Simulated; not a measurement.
# O6CaBa2W, r2SCAN: a self-consistent calculation at fixed positions

Program: an electronic-structure code (development build), plane waves with its own PAW datasets. The cell is strained, with displaced atoms. It was generated, and needn't be a real material.

## Input

Lengths are in Å, energies in eV and positions fractional. Keys for the starting density, mixing and convergence are left out.

```yaml
crystal:
  lattice:
    - [-0.103509, 6.000934, -0.061164]
    - [6.0211, -0.103509, -0.113459]
    - [3.039126, 2.992017, -4.263441]
  atoms:
    - { symbol: O, position: [0.310424, 0.241782, 0.957761] }
    - { symbol: O, position: [0.231215, 0.753759, 0.952107] }
    - { symbol: O, position: [0.722549, 0.787652, 0.007859] }
    - { symbol: O, position: [0.788296, 0.278036, 0.995423] }
    - { symbol: Ca, position: [0.457781, 0.471114, 0.038074] }
    - { symbol: Ba, position: [0.743395, 0.239778, 0.515352] }
    - { symbol: Ba, position: [0.220642, 0.72064, 0.518861] }
    - { symbol: W, position: [0.037448, 0.975028, 0.985032], spin: 1.0 }
    - { symbol: O, position: [0.225548, 0.232454, 0.555534] }
    - { symbol: O, position: [0.755891, 0.765505, 0.461013] }
kpoints:
  mp_grid: { grid: [4, 4, 4], shift: [0.0, 0.0, 0.5] }
magnetization:
  spin_polarized: true
scf:
  occupations: { method: fermi_dirac }
hamiltonian:
  pseudopotentials: { kind: paw }
  xc: r2scan
basis:
  ecutwfc: 500
```

## Result

- Free energy: -27571.6793 eV per cell, -2757.1679 eV per atom (its zero depends on the PAW datasets)
- Energy extrapolated to zero smearing: -27571.6792 eV per cell
- Valence electrons: 80
- k-points at the start of the run: 32
- Spin: collinear, with every site's spin moment under 0.01 μB

Electrons near each atom are the smooth valence density's integral over a sphere (radii in Å: O 0.95, Ca 1.40, Ba 1.40, W 1.40). The spheres may overlap, only waves up to 11 Å⁻¹ are summed, and the values aren't ionic charges.

| Atom | Electrons |
|---|---|
| O 1 | 5.72 |
| O 2 | 5.82 |
| O 3 | 5.66 |
| O 4 | 5.63 |
| Ca 5 | 9.00 |
| Ba 6 | 7.37 |
| Ba 7 | 7.38 |
| W 8 | 13.05 |
| O 9 | 5.83 |
| O 10 | 5.66 |

Long-wave Fourier components of the smooth valence density, as the integral over the cell of the density times exp(-iG·r), in electrons:

| h k l | d, Å | Re | Im |
|---|---|---|---|
| 0 1 1 | 4.972 | 6.10 | 2.54 |
| 1 0 1 | 4.921 | 6.13 | -1.13 |
| 1 0 0 | 4.821 | 3.47 | -3.74 |
| 0 1 0 | 4.793 | 3.73 | -0.05 |
| 1 -1 0 | 4.323 | 14.6 | -2.92 |
| 1 1 1 | 4.175 | 15.3 | 1.25 |
| 0 0 1 | 4.173 | 16.2 | 3.75 |
| 1 -1 -1 | 3.021 | 8.45 | -1.55 |
| 1 1 2 | 3.015 | 10.0 | 2.21 |
| 0 2 1 | 3.007 | 11.0 | 5.10 |
| 2 0 1 | 2.999 | 11.4 | 0.91 |
| 1 -1 1 | 2.984 | 10.5 | -4.68 |
| 1 1 0 | 2.892 | 9.06 | 3.08 |
| 1 -2 -1 | 2.612 | 7.48 | -4.47 |

This state isn't known to be the ground state.
